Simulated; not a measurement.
# Cu2Ni2O4, r2SCANh: a self-consistent calculation at fixed positions

Program: an electronic-structure code (development build), plane waves with its own PAW datasets. The cell is a known structure type with other elements put in, then strained and with its atoms displaced. It was generated, and needn't be a real material.

## Input

Lengths are in Å, energies in eV and positions fractional. Keys for the starting density, mixing and convergence are left out.

```yaml
crystal:
  lattice:
    - [1.448667, 2.476569, 0.012622]
    - [-1.426438, 2.463736, 0.008523]
    - [0.016197, 0.048237, 11.150583]
  atoms:
    - { symbol: Cu, position: [0.363902, 0.32576, 0.246996] }
    - { symbol: Cu, position: [0.695467, 0.705226, 0.745984] }
    - { symbol: Ni, position: [0.965464, 0.057332, 0.008873] }
    - { symbol: Ni, position: [0.020391, 0.969035, 0.514845] }
    - { symbol: O, position: [0.29929, 0.31924, 0.08739] }
    - { symbol: O, position: [0.702522, 0.657948, 0.575198] }
    - { symbol: O, position: [0.315024, 0.344091, 0.430117] }
    - { symbol: O, position: [0.698467, 0.682835, 0.931444] }
kpoints:
  mp_grid: { grid: [5, 5, 1], shift: [0, 0, 0] }
magnetization:
  spin_polarized: false
scf:
  occupations: { method: fermi_dirac }
hamiltonian:
  pseudopotentials: { kind: paw }
  xc: r2scanh
basis:
  ecutwfc: 500
```

## Result

The hybrid ran on the mesh above. Its free energy and density were then corrected to a 7×7×2 mesh, by adding the change that an r2SCAN run showed between the two meshes.

- Free energy: -27216.2399 eV per cell, -3402.0300 eV per atom (its zero depends on the PAW datasets)
- Valence electrons: 98
- k-points at the start of the run: 13
- Spin: not polarised

Electrons near each atom are the smooth valence density's integral over a sphere (radii in Å: Cu 1.40, Ni 1.38, O 0.95). The spheres may overlap, only waves up to 11 Å⁻¹ are summed, and the values aren't ionic charges.

| Atom | Electrons |
|---|---|
| Cu 1 | 18.76 |
| Cu 2 | 18.51 |
| Ni 3 | 19.40 |
| Ni 4 | 19.63 |
| O 5 | 5.87 |
| O 6 | 5.92 |
| O 7 | 5.75 |
| O 8 | 5.79 |

Long-wave Fourier components of the smooth valence density, as its integral over the cell times exp(-iG·r), in electrons:

| h k l | d, Å | Re | Im |
|---|---|---|---|
| 0 0 1 | 11.150 | -0.27 | 0.21 |
| 0 0 2 | 5.575 | 10.3 | -7.27 |
| 0 0 3 | 3.717 | -0.35 | 1.52 |
| 0 0 4 | 2.788 | 47.6 | -4.16 |
| 1 0 0 | 2.494 | 5.82 | 3.67 |
| 0 1 0 | 2.475 | 6.18 | -0.91 |
| 1 1 0 | 2.470 | -1.57 | 3.86 |
| 1 0 1 | 2.438 | -28.3 | 8.55 |
| 1 0 -1 | 2.431 | 28.4 | -1.18 |
| 0 1 1 | 2.417 | -30.1 | -3.89 |
| 1 1 1 | 2.416 | 23.8 | -7.70 |
| 0 1 -1 | 2.415 | 30.9 | -9.79 |
| 1 1 -1 | 2.407 | -25.3 | 2.72 |
| 1 0 2 | 2.283 | 32.1 | -3.72 |

This state isn't known to be the ground state.
